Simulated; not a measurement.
# Cu2P2Li4, PBE: a self-consistent calculation at fixed positions

Program: an electronic-structure code (development build), plane waves with its own PAW datasets. The cell is a slab in vacuum. It was generated, and needn't be a real material.

## Input

Lengths are in Å, energies in eV and positions fractional. Keys for the starting density, mixing and convergence are left out.

```yaml
crystal:
  lattice:
    - [3.927353, 0.0, 0.0]
    - [2.097076, 8.562091, 0.0]
    - [0.0, 0.0, 18.05547259]
  atoms:
    - { symbol: Cu, position: [0.888965, 0.202008, 0.46365678] }
    - { symbol: Cu, position: [0.702981, 0.616741, 0.54168175] }
    - { symbol: P, position: [0.980541, 0.121932, 0.5735156] }
    - { symbol: P, position: [0.639165, 0.734631, 0.4264844] }
    - { symbol: Li, position: [0.243202, 0.546176, 0.4550326] }
    - { symbol: Li, position: [0.493212, 0.01335, 0.47470615] }
    - { symbol: Li, position: [0.124443, 0.821863, 0.52113022] }
    - { symbol: Li, position: [0.346955, 0.302485, 0.54546699] }
kpoints:
  mp_grid: { grid: [5, 2, 1], shift: [0.5, 0.0, 0.0] }
magnetization:
  spin_polarized: false
scf:
  occupations: { method: fermi_dirac }
hamiltonian:
  pseudopotentials: { kind: paw }
  xc: pbe
basis:
  ecutwfc: 420
efield:
  axis: 3
  dipole_correction: true
```

## Result

- Free energy: -15578.5461 eV per cell, -1947.3183 eV per atom (its zero depends on the PAW datasets)
- Energy extrapolated to zero smearing: -15578.4702 eV per cell
- Valence electrons: 60
- k-points at the start of the run: 6
- Spin: not polarised

Electrons near each atom are the smooth valence density's integral over a sphere (radii in Å: Cu 1.40, P 1.39, Li 1.40). The spheres may overlap, only waves up to 11 Å⁻¹ are summed, and the values aren't ionic charges.

| Atom | Electrons |
|---|---|
| Cu 1 | 18.49 |
| Cu 2 | 18.30 |
| P 3 | 4.43 |
| P 4 | 4.27 |
| Li 5 | 2.69 |
| Li 6 | 2.76 |
| Li 7 | 2.69 |
| Li 8 | 2.73 |

Long-wave Fourier components of the smooth valence density, as the integral over the cell of the density times exp(-iG·r), in electrons:

| h k l | d, Å | Re | Im |
|---|---|---|---|
| 0 0 1 | 18.055 | -56.7 | 0.55 |
| 0 0 2 | 9.028 | 47.7 | -0.97 |
| 0 1 0 | 8.562 | -4.84 | -3.36 |
| 0 1 1 | 7.736 | 1.69 | 0.58 |
| 0 1 -1 | 7.736 | 7.80 | 6.27 |
| 0 1 2 | 6.212 | 2.34 | 2.27 |
| 0 1 -2 | 6.212 | -11.1 | -9.37 |
| 0 0 3 | 6.019 | -35.6 | 1.16 |
| 0 1 3 | 4.924 | -7.49 | -5.24 |
| 0 1 -3 | 4.924 | 14.6 | 12.4 |
| 0 0 4 | 4.514 | 22.8 | -1.07 |
| 0 2 0 | 4.281 | -13.9 | -28.0 |
| 0 2 1 | 4.166 | 15.4 | 29.9 |
| 0 2 -1 | 4.166 | 11.0 | 23.3 |

This state isn't known to be the ground state.
